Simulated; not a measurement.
# Se4Mo2, PBEsol with spin-orbit coupling: a self-consistent calculation at fixed positions

Program: an electronic-structure code (development build), plane waves with its own PAW datasets. The cell matches entry 2310945 of the Crystallography Open Database, at 1.031 times its volume per atom.

## Input

Lengths are in Å, energies in eV and positions fractional. Keys for the starting density, mixing and convergence are left out.

```yaml
crystal:
  lattice:
    - [3.32123574, 0.0, 0.0]
    - [-1.66061787, 2.87627298, 0.0]
    - [0.0, 0.0, 13.0303957]
  atoms:
    - { symbol: Se, position: [0.3333, 0.6667, 0.625] }
    - { symbol: Se, position: [0.6666, 0.3333, 0.125] }
    - { symbol: Se, position: [0.3333, 0.6667, 0.875] }
    - { symbol: Se, position: [0.6667, 0.3334, 0.375] }
    - { symbol: Mo, position: [0.3333, 0.6667, 0.25], spin: 2, spin_axis: [0.0, 0.0, 1.0] }
    - { symbol: Mo, position: [0.6666, 0.3333, 0.75], spin: 2, spin_axis: [0.0, 0.0, 1.0] }
kpoints:
  mp_grid: { grid: [6, 6, 2], shift: [0.0, 0.0, 0.5] }
magnetization:
  noncollinear: true
  spin_orbit: true
scf:
  occupations: { method: cold, width: 0.0719 }
hamiltonian:
  pseudopotentials: { kind: paw_fr }
  xc: pbesol
basis:
  ecutwfc: 420
```

## Result

- Free energy: -31498.9492 eV per cell, -5249.8249 eV per atom (its zero depends on the PAW datasets)
- Energy extrapolated to zero smearing: -31498.9492 eV per cell
- Valence electrons: 92
- k-points at the start of the run: 72
- Spin: spinor wavefunctions, with every site's spin moment under 0.01 μB

Electrons near each atom are the smooth valence density's integral over a sphere (radii in Å: Se 1.40, Mo 1.40). The spheres may overlap, only waves up to 11 Å⁻¹ are summed, and the values aren't ionic charges.

| Atom | Electrons |
|---|---|
| Se 1 | 15.18 |
| Se 2 | 15.18 |
| Se 3 | 15.18 |
| Se 4 | 15.18 |
| Mo 5 | 12.86 |
| Mo 6 | 12.86 |

Long-wave Fourier components of the smooth valence density, as its integral over the cell times exp(-iG·r), in electrons:

| h k l | d, Å | Re | Im |
|---|---|---|---|
| 0 0 2 | 6.515 | -24.2 | 0.00 |
| 0 0 4 | 3.258 | -29.0 | 0.00 |
| 1 0 0 | 2.876 | -28.6 | -0.01 |
| 1 -1 0 | 2.876 | -28.6 | -0.01 |
| 0 1 0 | 2.876 | -28.5 | 0.00 |
| 1 0 1 | 2.809 | 13.1 | 0.00 |
| 1 0 -1 | 2.809 | -13.1 | 0.00 |
| 1 -1 1 | 2.809 | -13.1 | 0.00 |
| 1 -1 -1 | 2.809 | 13.1 | 0.00 |
| 0 1 1 | 2.809 | -13.1 | 0.00 |
| 0 1 -1 | 2.809 | 13.1 | -0.01 |
| 1 0 2 | 2.631 | 6.56 | 0.01 |
| 1 0 -2 | 2.631 | 6.56 | 0.00 |
| 1 -1 2 | 2.631 | 6.56 | 0.00 |

This state isn't known to be the ground state.
